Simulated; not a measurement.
# SeSF2Tb2, PBE: a self-consistent calculation at fixed positions

Program: an electronic-structure code (development build), plane waves with its own PAW datasets. The cell is a crystal's, with a point defect. It was generated, and needn't be a real material.

## Input

Lengths are in Å, energies in eV and positions fractional. Keys for the starting density, mixing and convergence are left out.

```yaml
crystal:
  lattice:
    - [3.826572, -0.006594, 0.012348]
    - [-0.006594, 3.81535, 0.017743]
    - [0.022163, 0.031846, 6.965391]
  atoms:
    - { symbol: Se, position: [0.263832, 0.233107, 0.645056] }
    - { symbol: S, position: [0.754856, 0.747087, 0.360979] }
    - { symbol: F, position: [0.735967, 0.295128, 0.007006] }
    - { symbol: F, position: [0.237504, 0.749413, 0.009713] }
    - { symbol: Tb, position: [0.268046, 0.237154, 0.23802] }
    - { symbol: Tb, position: [0.749222, 0.736385, 0.776935] }
kpoints:
  mp_grid: { grid: [5, 5, 3], shift: [0.0, 0.0, 0.0] }
magnetization:
  spin_polarized: false
scf:
  occupations: { method: fermi_dirac }
  lower_state_search: "off"
hamiltonian:
  pseudopotentials: { kind: paw }
  xc: pbe
basis:
  ecutwfc: 420
```

## Result

- Free energy: -27875.7105 eV per cell, -4645.9517 eV per atom (its zero depends on the PAW datasets)
- Energy extrapolated to zero smearing: -27874.9097 eV per cell
- Valence electrons: 74
- k-points at the start of the run: 38
- Spin: not polarised

Electrons near each atom are the smooth valence density's integral over a sphere (radii in Å: Se 1.40, S 1.32, F 0.96, Tb 1.40). The spheres may overlap, only waves up to 11 Å⁻¹ are summed, and the values aren't ionic charges.

| Atom | Electrons |
|---|---|
| Se 1 | 15.19 |
| S 2 | 5.36 |
| F 3 | 6.72 |
| F 4 | 6.72 |
| Tb 5 | 16.79 |
| Tb 6 | 16.82 |

Long-wave Fourier components of the smooth valence density, as its integral over the cell times exp(-iG·r), in electrons:

| h k l | d, Å | Re | Im |
|---|---|---|---|
| 0 0 1 | 6.965 | 5.07 | 6.79 |
| 1 0 0 | 3.826 | -2.64 | -8.67 |
| 0 1 0 | 3.815 | -0.53 | -8.47 |
| 0 0 2 | 3.482 | -16.8 | -7.17 |
| 1 0 1 | 3.363 | -12.9 | 6.76 |
| 0 1 1 | 3.359 | -15.5 | 5.52 |
| 1 0 -1 | 3.345 | 13.6 | 5.80 |
| 0 1 -1 | 3.333 | 10.5 | 7.44 |
| 1 -1 0 | 2.707 | 23.3 | -7.25 |
| 1 1 0 | 2.697 | -23.3 | -1.36 |
| 0 1 2 | 2.584 | -17.7 | 1.40 |
| 1 0 2 | 2.584 | -15.1 | 3.53 |
| 1 0 -2 | 2.567 | 17.7 | 1.46 |
| 0 1 -2 | 2.560 | 14.2 | 4.03 |

This state isn't known to be the ground state.
